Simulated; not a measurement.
# Se4Rh3, r2SCAN: a self-consistent calculation at fixed positions

Program: an electronic-structure code (development build), plane waves with its own PAW datasets. The cell is a known structure type with other elements put in, then strained and with its atoms displaced. It was generated, and needn't be a real material.

## Input

Lengths are in Å, energies in eV and positions fractional. Keys for the starting density, mixing and convergence are left out.

```yaml
crystal:
  lattice:
    - [0.009725, 3.68098, 0.005961]
    - [6.212192, -1.824076, 0.003818]
    - [3.006086, -0.001078, -5.61904]
  atoms:
    - { symbol: Se, position: [0.151695, 0.207041, 0.577912] }
    - { symbol: Se, position: [0.85526, 0.761601, 0.459183] }
    - { symbol: Se, position: [0.58103, 0.282775, 0.941916] }
    - { symbol: Se, position: [0.320119, 0.753288, 0.991335] }
    - { symbol: Rh, position: [0.705621, 0.421938, 0.329418] }
    - { symbol: Rh, position: [0.234979, 0.499404, 0.752342] }
    - { symbol: Rh, position: [0.959411, 0.985312, 0.975004] }
kpoints:
  mp_grid: { grid: [5, 4, 3], shift: [0.0, 0.5, 0.5] }
magnetization:
  spin_polarized: false
scf:
  occupations: { method: fermi_dirac }
  lower_state_search: "off"
hamiltonian:
  pseudopotentials: { kind: paw }
  xc: r2scan
basis:
  ecutwfc: 500
```

## Result

- Free energy: -41158.5018 eV per cell, -5879.7860 eV per atom (its zero depends on the PAW datasets)
- Energy extrapolated to zero smearing: -41158.4459 eV per cell
- Valence electrons: 115
- k-points at the start of the run: 30
- Spin: not polarised

Electrons near each atom are the smooth valence density's integral over a sphere (radii in Å: Se 1.40, Rh 1.40). The spheres may overlap, only waves up to 11 Å⁻¹ are summed, and the values aren't ionic charges.

| Atom | Electrons |
|---|---|
| Se 1 | 15.49 |
| Se 2 | 15.03 |
| Se 3 | 15.63 |
| Se 4 | 15.37 |
| Rh 5 | 16.28 |
| Rh 6 | 16.72 |
| Rh 7 | 16.77 |

Long-wave Fourier components of the smooth valence density, as its integral over the cell times exp(-iG·r), in electrons:

| h k l | d, Å | Re | Im |
|---|---|---|---|
| 0 0 1 | 5.622 | 8.82 | 12.9 |
| 0 1 0 | 5.485 | -10.8 | -4.78 |
| 0 1 1 | 5.396 | 21.3 | 3.61 |
| 1 0 0 | 3.496 | 8.10 | -2.67 |
| 1 -1 0 | 3.483 | 14.8 | -6.82 |
| 0 1 -1 | 3.237 | 3.92 | 3.61 |
| 1 -1 -1 | 3.187 | 1.27 | 0.74 |
| 1 0 1 | 3.186 | 11.2 | -5.11 |
| 0 1 2 | 3.183 | 23.7 | 1.81 |
| 0 2 1 | 3.108 | 15.4 | 7.15 |
| 0 0 2 | 2.811 | 27.0 | 16.6 |
| 1 0 -1 | 2.791 | -36.0 | -10.1 |
| 1 -1 1 | 2.777 | -36.9 | 7.20 |
| 0 2 0 | 2.743 | -13.3 | 11.0 |

This state isn't known to be the ground state.
